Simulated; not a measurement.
# Se4Nb2Ca2, LDA with spin-orbit coupling: a self-consistent calculation at fixed positions

Program: an electronic-structure code (development build), plane waves with its own PAW datasets. The cell is a known structure type with other elements put in, at an estimated volume. It was generated, and needn't be a real material.

## Input

Lengths are in Å, energies in eV and positions fractional. Keys for the starting density, mixing and convergence are left out.

```yaml
crystal:
  lattice:
    - [1.77581541, 3.07579829, 0.0]
    - [-1.77581541, 3.07579829, 0.0]
    - [0.0, 0.0, 15.700333]
  atoms:
    - { symbol: Se, position: [0.3333, 0.3334, 0.141] }
    - { symbol: Se, position: [0.6666, 0.6667, 0.641] }
    - { symbol: Se, position: [0.3333, 0.3334, 0.359] }
    - { symbol: Se, position: [0.6667, 0.6667, 0.859] }
    - { symbol: Nb, position: [0.0, 0.0, 0.25], spin: 1, spin_axis: [0.0, 0.0, 1.0] }
    - { symbol: Nb, position: [0.0, 0.0, 0.75], spin: -1, spin_axis: [0.0, 0.0, 1.0] }
    - { symbol: Ca, position: [0.0, 0.0, 0.0] }
    - { symbol: Ca, position: [0.0, 0.0, 0.5] }
kpoints:
  mp_grid: { grid: [6, 6, 2], shift: [0.0, 0.0, 0.5] }
magnetization:
  noncollinear: true
  spin_orbit: true
scf:
  occupations: { method: cold, width: 0.0251 }
hamiltonian:
  pseudopotentials: { kind: paw_fr }
  xc: lda
basis:
  ecutwfc: 420
```

## Result

- Free energy: -33975.0861 eV per cell, -4246.8858 eV per atom (its zero depends on the PAW datasets)
- Energy extrapolated to zero smearing: -33975.0856 eV per cell
- Valence electrons: 110
- k-points at the start of the run: 42
- Spin: spinor wavefunctions
- Total spin moment of the cell: about (-0.2, -0.3, 0.0) μB

Electrons near each atom are the smooth valence density's integral over a sphere (radii in Å: Se 1.40, Nb 1.40, Ca 1.40). The spheres may overlap, only waves up to 11 Å⁻¹ are summed, and the values aren't ionic charges. The spin moments are the program's own, under a smooth weight round each atom that overlaps its neighbours', so an atom can show some of a neighbour's spin and they needn't add up to the total.

| Atom | Electrons | Spin moment (x, y, z), μB |
|---|---|---|
| Se 1 | 15.21 | 0.00, 0.00, 0.00 |
| Se 2 | 15.21 | 0.00, 0.00, 0.00 |
| Se 3 | 15.21 | 0.00, 0.00, 0.00 |
| Se 4 | 15.21 | 0.00, 0.00, 0.00 |
| Nb 5 | 11.25 | -0.02, -0.04, 0.00 |
| Nb 6 | 11.25 | -0.02, -0.04, 0.00 |
| Ca 7 | 8.56 | -0.01, -0.03, 0.00 |
| Ca 8 | 8.56 | -0.01, -0.03, 0.00 |

Long-wave Fourier components of the smooth valence density, as its integral over the cell times exp(-iG·r), in electrons:

| h k l | d, Å | Re | Im |
|---|---|---|---|
| 0 0 2 | 7.850 | -17.4 | 0.00 |
| 0 0 4 | 3.925 | -15.5 | 0.00 |
| 0 1 0 | 3.076 | 3.14 | 0.01 |
| 1 0 0 | 3.076 | 3.14 | 0.00 |
| 1 1 0 | 3.076 | 3.14 | 0.00 |
| 0 1 1 | 3.018 | -29.3 | 0.01 |
| 0 1 -1 | 3.018 | 29.3 | -0.01 |
| 1 0 1 | 3.018 | -29.3 | 0.00 |
| 1 0 -1 | 3.018 | 29.3 | 0.01 |
| 1 1 1 | 3.018 | 29.3 | 0.00 |
| 1 1 -1 | 3.018 | -29.3 | 0.01 |
| 0 1 2 | 2.864 | 2.24 | 0.00 |
| 0 1 -2 | 2.864 | 2.24 | 0.00 |
| 1 0 2 | 2.864 | 2.24 | 0.01 |

This state isn't known to be the ground state.
